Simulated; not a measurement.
# Rb2IO6, r2SCAN: a self-consistent calculation at fixed positions

Program: an electronic-structure code (development build), plane waves with its own PAW datasets. The cell is a crystal's, with a point defect. It was generated, and needn't be a real material.

## Input

Lengths are in Å, energies in eV and positions fractional. Keys for the starting density, mixing and convergence are left out.

```yaml
crystal:
  lattice:
    - [4.243796, -0.048861, -4.373259]
    - [-0.009114, 4.355036, 0.039747]
    - [4.315915, 0.030632, 4.445378]
  atoms:
    - { symbol: Rb, position: [0.013907, 0.993361, 0.038769] }
    - { symbol: Rb, position: [0.51519, 0.957155, 0.516033] }
    - { symbol: I, position: [0.514508, 0.462524, 0.030338] }
    - { symbol: O, position: [0.254973, 0.516439, 0.232256] }
    - { symbol: O, position: [0.753875, 0.450608, 0.737032] }
    - { symbol: O, position: [0.276643, 0.442868, 0.750846] }
    - { symbol: O, position: [0.759959, 0.473323, 0.218617] }
    - { symbol: O, position: [0.974511, 0.019541, 0.501898] }
    - { symbol: O, position: [0.490694, 0.010061, 0.011919] }
kpoints:
  mp_grid: { grid: [3, 4, 3], shift: [0.5, 0.0, 0.5] }
magnetization:
  spin_polarized: false
scf:
  occupations: { method: cold, width: 0.0165 }
  lower_state_search: "off"
hamiltonian:
  pseudopotentials: { kind: paw }
  xc: r2scan
total_charge: 2
basis:
  ecutwfc: 500
```

## Result

- Free energy: -17483.0959 eV per cell, -1942.5662 eV per atom (its zero depends on the PAW datasets)
- Energy extrapolated to zero smearing: -17483.0960 eV per cell
- Valence electrons: 69
- k-points at the start of the run: 19
- Spin: not polarised

Electrons near each atom are the smooth valence density's integral over a sphere (radii in Å: Rb 1.40, I 1.40, O 0.95). The spheres may overlap, only waves up to 11 Å⁻¹ are summed, and the values aren't ionic charges.

| Atom | Electrons |
|---|---|
| Rb 1 | 7.44 |
| Rb 2 | 7.43 |
| I 3 | 15.11 |
| O 4 | 5.31 |
| O 5 | 5.13 |
| O 6 | 5.17 |
| O 7 | 5.47 |
| O 8 | 4.97 |
| O 9 | 5.51 |

Long-wave Fourier components of the smooth valence density, as its integral over the cell times exp(-iG·r), in electrons:

| h k l | d, Å | Re | Im |
|---|---|---|---|
| 0 0 1 | 6.193 | 15.1 | -4.03 |
| 1 0 0 | 6.091 | -14.8 | 1.95 |
| 1 0 -1 | 4.408 | -10.3 | -0.96 |
| 0 1 0 | 4.354 | -9.91 | -5.68 |
| 1 0 1 | 4.279 | -10.5 | -1.20 |
| 0 1 1 | 3.578 | -9.18 | -1.97 |
| 1 -1 0 | 3.569 | 9.78 | -2.03 |
| 0 1 -1 | 3.546 | -13.5 | -4.93 |
| 1 1 0 | 3.516 | 12.2 | 0.76 |
| 1 -1 -1 | 3.127 | 9.42 | -6.23 |
| 0 0 2 | 3.096 | 9.03 | -10.8 |
| 1 1 -1 | 3.070 | 9.27 | 5.41 |
| 1 -1 1 | 3.059 | 8.25 | -7.71 |
| 1 1 1 | 3.045 | 9.45 | -1.76 |

This state isn't known to be the ground state.
